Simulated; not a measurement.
# Si4O8, a composed functional: a self-consistent calculation at fixed positions

Program: an electronic-structure code (development build), plane waves with its own PAW datasets. The cell matches entry 9017337 of the Crystallography Open Database, at 0.989 times its volume per atom.

## Input

Lengths are in Å, energies in eV and positions fractional. Keys for the starting density, mixing and convergence are left out.

```yaml
crystal:
  lattice:
    - [4.36074368, 2.50714495, 0.0]
    - [4.36074368, -2.50714495, 0.0]
    - [0.0, 0.0, -8.18046008]
  atoms:
    - { symbol: Si, position: [0.7131, 0.6213, 0.8123] }
    - { symbol: Si, position: [0.2869, 0.3787, 0.3123] }
    - { symbol: Si, position: [0.6213, 0.7131, 0.1877] }
    - { symbol: Si, position: [0.3787, 0.2869, 0.6877] }
    - { symbol: O, position: [0.3315, 0.3315, 0.5] }
    - { symbol: O, position: [0.6685, 0.6685, 0.0] }
    - { symbol: O, position: [0.5587, 0.4413, 0.75] }
    - { symbol: O, position: [0.4413, 0.5587, 0.25] }
    - { symbol: O, position: [0.5661, 0.9383, 0.7271] }
    - { symbol: O, position: [0.4339, 0.0617, 0.2271] }
    - { symbol: O, position: [0.9383, 0.5661, 0.2729] }
    - { symbol: O, position: [0.0617, 0.4339, 0.7729] }
kpoints:
  mp_grid: { grid: [4, 4, 3], shift: [0.5, 0.5, 0.0] }
magnetization:
  spin_polarized: false
scf:
  occupations: { method: cold, width: 0.0189 }
  lower_state_search: "off"
hamiltonian:
  pseudopotentials: { kind: paw }
  xc: { exchange: { pbe: 0.45, rpw86: 0.55 }, correlation: pbe }
basis:
  ecutwfc: 420
```

## Result

- Free energy: -7146.1282 eV per cell, -595.5107 eV per atom (its zero depends on the PAW datasets)
- Energy extrapolated to zero smearing: -7146.1282 eV per cell
- Valence electrons: 64
- k-points at the start of the run: 12
- Spin: not polarised

Electrons near each atom are the smooth valence density's integral over a sphere (radii in Å: Si 1.40, O 0.95). The spheres may overlap, only waves up to 11 Å⁻¹ are summed, and the values aren't ionic charges.

| Atom | Electrons |
|---|---|
| Si 1 | 8.69 |
| Si 2 | 8.69 |
| Si 3 | 8.69 |
| Si 4 | 8.69 |
| O 5 | 6.10 |
| O 6 | 6.10 |
| O 7 | 6.11 |
| O 8 | 6.11 |
| O 9 | 6.11 |
| O 10 | 6.11 |
| O 11 | 6.11 |
| O 12 | 6.11 |

Long-wave Fourier components of the smooth valence density, as its integral over the cell times exp(-iG·r), in electrons:

| h k l | d, Å | Re | Im |
|---|---|---|---|
| 1 1 0 | 4.361 | -20.1 | 0.00 |
| 0 1 0 | 4.347 | -18.7 | 0.00 |
| 1 0 0 | 4.347 | -18.7 | 0.00 |
| 0 0 2 | 4.090 | -25.0 | 0.00 |
| 1 1 1 | 3.848 | 0.00 | -10.9 |
| 1 1 -1 | 3.848 | 0.00 | -10.9 |
| 0 1 1 | 3.839 | 4.78 | 9.77 |
| 0 1 -1 | 3.839 | -4.78 | 9.77 |
| 1 0 1 | 3.839 | -4.78 | 9.77 |
| 1 0 -1 | 3.839 | 4.78 | 9.77 |
| 1 1 2 | 2.983 | 4.86 | 0.00 |
| 1 1 -2 | 2.983 | 4.86 | 0.00 |
| 0 1 2 | 2.979 | 5.10 | -5.37 |
| 0 1 -2 | 2.979 | 5.10 | 5.37 |

This state isn't known to be the ground state.
